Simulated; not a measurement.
# PrO3Ba, r2SCAN +U with spin-orbit coupling: a self-consistent calculation at fixed positions

Program: an electronic-structure code (development build), plane waves with its own PAW datasets. The cell is a known structure type with other elements put in, at an estimated volume. It was generated, and needn't be a real material.

## Input

Lengths are in Å, energies in eV and positions fractional. Keys for the starting density, mixing and convergence are left out.

```yaml
crystal:
  lattice:
    - [4.43913831, 0.0, 0.0]
    - [0.0, 4.43913831, 0.0]
    - [0.0, 0.0, 4.43913831]
  atoms:
    - { symbol: Pr, position: [0.0, 0.0, 0.0] }
    - { symbol: O, position: [0.5, 0.0, 0.0] }
    - { symbol: O, position: [0.0, 0.5, 0.0] }
    - { symbol: O, position: [0.0, 0.0, 0.5] }
    - { symbol: Ba, position: [0.5, 0.5, 0.5] }
kpoints:
  mp_grid: { grid: [4, 4, 4], shift: [0.5, 0.5, 0.5] }
magnetization:
  noncollinear: true
  spin_orbit: true
scf:
  occupations: { method: fermi_dirac, width: 0.0227 }
hamiltonian:
  pseudopotentials: { kind: paw_fr }
  xc: r2scan
  hubbard:
    projectors: all-electron-ortho-atomic
    sites: [{ species: Pr, l: f, u: 6.09, j: 0.46 }]
basis:
  ecutwfc: 500
```

## Result

- Free energy: -14594.6123 eV per cell, -2918.9225 eV per atom (its zero depends on the PAW datasets)
- Energy extrapolated to zero smearing: -14594.6116 eV per cell
- Valence electrons: 41
- k-points at the start of the run: 32 (the crystal's symmetry wasn't imposed)
- Spin: spinor wavefunctions, with every site's spin moment under 0.01 μB

Electrons near each atom are the smooth valence density's integral over a sphere (radii in Å: Pr 1.40, O 0.95, Ba 1.40). The spheres may overlap, only waves up to 11 Å⁻¹ are summed, and the values aren't ionic charges.

| Atom | Electrons |
|---|---|
| Pr 1 | 10.64 |
| O 2 | 5.69 |
| O 3 | 5.68 |
| O 4 | 5.68 |
| Ba 5 | 7.28 |

Eigenvalues of the Hubbard occupation matrices (spin and orbital together):

- Pr 1 4f: 0.01 0.01 0.02 0.02 0.02 0.02 0.03 0.03 0.06 0.06 0.07 0.07 0.71 0.71

Long-wave Fourier components of the smooth valence density, as the integral over the cell of the density times exp(-iG·r), in electrons:

| h k l | d, Å | Re | Im |
|---|---|---|---|
| 0 0 1 | 4.439 | 8.07 | 0.00 |
| 0 1 0 | 4.439 | 8.07 | 0.00 |
| 1 0 0 | 4.439 | 8.04 | 0.00 |
| 0 1 1 | 3.139 | 4.84 | 0.00 |
| 0 1 -1 | 3.139 | 4.83 | 0.00 |
| 1 0 1 | 3.139 | 4.80 | 0.00 |
| 1 0 -1 | 3.139 | 4.82 | 0.00 |
| 1 1 0 | 3.139 | 4.80 | 0.00 |
| 1 -1 0 | 3.139 | 4.82 | 0.00 |
| 1 1 1 | 2.563 | -10.3 | 0.00 |
| 1 1 -1 | 2.563 | -10.3 | 0.00 |
| 1 -1 1 | 2.563 | -10.3 | 0.00 |
| 1 -1 -1 | 2.563 | -10.3 | 0.00 |
| 0 0 2 | 2.220 | 15.1 | 0.00 |

This state isn't known to be the ground state. An open f shell has many self-consistent states, and a run often ends in a higher one.
